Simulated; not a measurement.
# Ba2IrO6W, a composed functional: a self-consistent calculation at fixed positions

Program: an electronic-structure code (development build), plane waves with its own PAW datasets. The cell is a known structure type with other elements put in, at an estimated volume. It was generated, and needn't be a real material.

## Input

Lengths are in Å, energies in eV and positions fractional. Keys for the starting density, mixing and convergence are left out.

```yaml
crystal:
  lattice:
    - [0.0, 4.09499916, 4.09499916]
    - [4.09499916, 0.0, 4.09499916]
    - [4.09499916, 4.09499916, 0.0]
  atoms:
    - { symbol: Ba, position: [0.25, 0.25, 0.25] }
    - { symbol: Ba, position: [0.75, 0.75, 0.75] }
    - { symbol: Ir, position: [0.0, 0.0, 0.0] }
    - { symbol: O, position: [0.738, 0.262, 0.262] }
    - { symbol: O, position: [0.262, 0.738, 0.262] }
    - { symbol: O, position: [0.262, 0.738, 0.738] }
    - { symbol: O, position: [0.738, 0.262, 0.738] }
    - { symbol: O, position: [0.262, 0.262, 0.738] }
    - { symbol: O, position: [0.738, 0.738, 0.262] }
    - { symbol: W, position: [0.5, 0.5, 0.5] }
kpoints:
  mp_grid: { grid: [4, 4, 4], shift: [0.0, 0.0, 0.0] }
magnetization:
  spin_polarized: false
scf:
  occupations: { method: gaussian, width: 0.1997 }
  lower_state_search: "off"
hamiltonian:
  pseudopotentials: { kind: paw }
  xc: { exchange: { slater: 0.46, b88: 0.54 }, correlation: lyp }
basis:
  ecutwfc: 420
```

## Result

- Free energy: -37075.0502 eV per cell, -3707.5050 eV per atom (its zero depends on the PAW datasets)
- Energy extrapolated to zero smearing: -37075.0032 eV per cell
- Valence electrons: 87
- k-points at the start of the run: 8
- Spin: not polarised

Electrons near each atom are the smooth valence density's integral over a sphere (radii in Å: Ba 1.40, Ir 1.40, O 0.95, W 1.40). The spheres may overlap, only waves up to 11 Å⁻¹ are summed, and the values aren't ionic charges.

| Atom | Electrons |
|---|---|
| Ba 1 | 7.39 |
| Ba 2 | 7.39 |
| Ir 3 | 15.93 |
| O 4 | 5.71 |
| O 5 | 5.71 |
| O 6 | 5.71 |
| O 7 | 5.71 |
| O 8 | 5.71 |
| O 9 | 5.71 |
| W 10 | 13.33 |

Long-wave Fourier components of the smooth valence density, as its integral over the cell times exp(-iG·r), in electrons:

| h k l | d, Å | Re | Im |
|---|---|---|---|
| 0 0 1 | 4.729 | 0.66 | 0.00 |
| 0 1 0 | 4.729 | 0.66 | 0.00 |
| 1 0 0 | 4.729 | 0.66 | 0.00 |
| 1 1 1 | 4.729 | 0.66 | 0.00 |
| 0 1 1 | 4.095 | 21.6 | 0.00 |
| 1 0 1 | 4.095 | 21.6 | 0.00 |
| 1 1 0 | 4.095 | 21.6 | 0.00 |
| 0 1 -1 | 2.896 | 14.2 | 0.00 |
| 1 0 -1 | 2.896 | 14.2 | 0.00 |
| 1 1 2 | 2.896 | 14.2 | 0.00 |
| 1 -1 0 | 2.896 | 14.2 | 0.00 |
| 1 2 1 | 2.896 | 14.2 | 0.00 |
| 2 1 1 | 2.896 | 14.2 | 0.00 |
| 0 1 2 | 2.469 | 2.96 | 0.00 |

This state isn't known to be the ground state.
